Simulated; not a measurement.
# Be2Se2, PBE: a self-consistent calculation at fixed positions

Program: an electronic-structure code (development build), plane waves with its own PAW datasets. The cell is strained, with displaced atoms. It was generated, and needn't be a real material.

## Input

Lengths are in Å, energies in eV and positions fractional. Keys for the starting density, mixing and convergence are left out.

```yaml
crystal:
  lattice:
    - [-2.588342, 5.166483, 2.502235]
    - [2.586289, -0.019687, 2.539556]
    - [2.560276, 2.566046, 0.006326]
  atoms:
    - { symbol: Be, position: [0.960319, 0.928125, 0.067092] }
    - { symbol: Be, position: [0.470639, 0.531284, 0.048236] }
    - { symbol: Se, position: [0.096075, 0.30138, 0.317593] }
    - { symbol: Se, position: [0.612236, 0.874436, 0.185505] }
kpoints:
  mp_grid: { grid: [3, 6, 6], shift: [0.0, 0.0, 0.5] }
magnetization:
  spin_polarized: false
scf:
  occupations: { method: fermi_dirac }
  lower_state_search: "off"
hamiltonian:
  pseudopotentials: { kind: paw }
  xc: pbe
basis:
  ecutwfc: 420
```

## Result

- Free energy: -11125.7839 eV per cell, -2781.4460 eV per atom (its zero depends on the PAW datasets)
- Energy extrapolated to zero smearing: -11125.7839 eV per cell
- Valence electrons: 36
- k-points at the start of the run: 54
- Spin: not polarised

Electrons near each atom are the smooth valence density's integral over a sphere (radii in Å: Be 1.31, Se 1.40). The spheres may overlap, only waves up to 11 Å⁻¹ are summed, and the values aren't ionic charges.

| Atom | Electrons |
|---|---|
| Be 1 | 2.27 |
| Be 2 | 2.42 |
| Se 3 | 15.27 |
| Se 4 | 15.41 |

Long-wave Fourier components of the smooth valence density, as its integral over the cell times exp(-iG·r), in electrons:

| h k l | d, Å | Re | Im |
|---|---|---|---|
| 1 0 0 | 5.903 | 0.87 | 1.24 |
| 0 1 1 | 3.098 | 2.34 | 3.81 |
| 1 0 1 | 3.097 | -6.23 | 4.90 |
| 0 1 0 | 3.073 | 4.25 | -2.26 |
| 1 -1 0 | 2.981 | 3.23 | 21.4 |
| 2 0 0 | 2.951 | 6.54 | -20.4 |
| 1 1 1 | 2.950 | -6.48 | 20.1 |
| 0 0 1 | 2.941 | 0.79 | -20.1 |
| 2 0 1 | 2.579 | -17.4 | -4.63 |
| 1 -1 -1 | 2.574 | -18.4 | 2.08 |
| 1 1 0 | 2.527 | -16.8 | -6.43 |
| 2 -1 0 | 2.379 | 1.72 | -1.76 |
| 2 1 1 | 2.338 | 1.50 | -0.26 |
| 1 0 -1 | 2.329 | -6.48 | 4.88 |

This state isn't known to be the ground state.
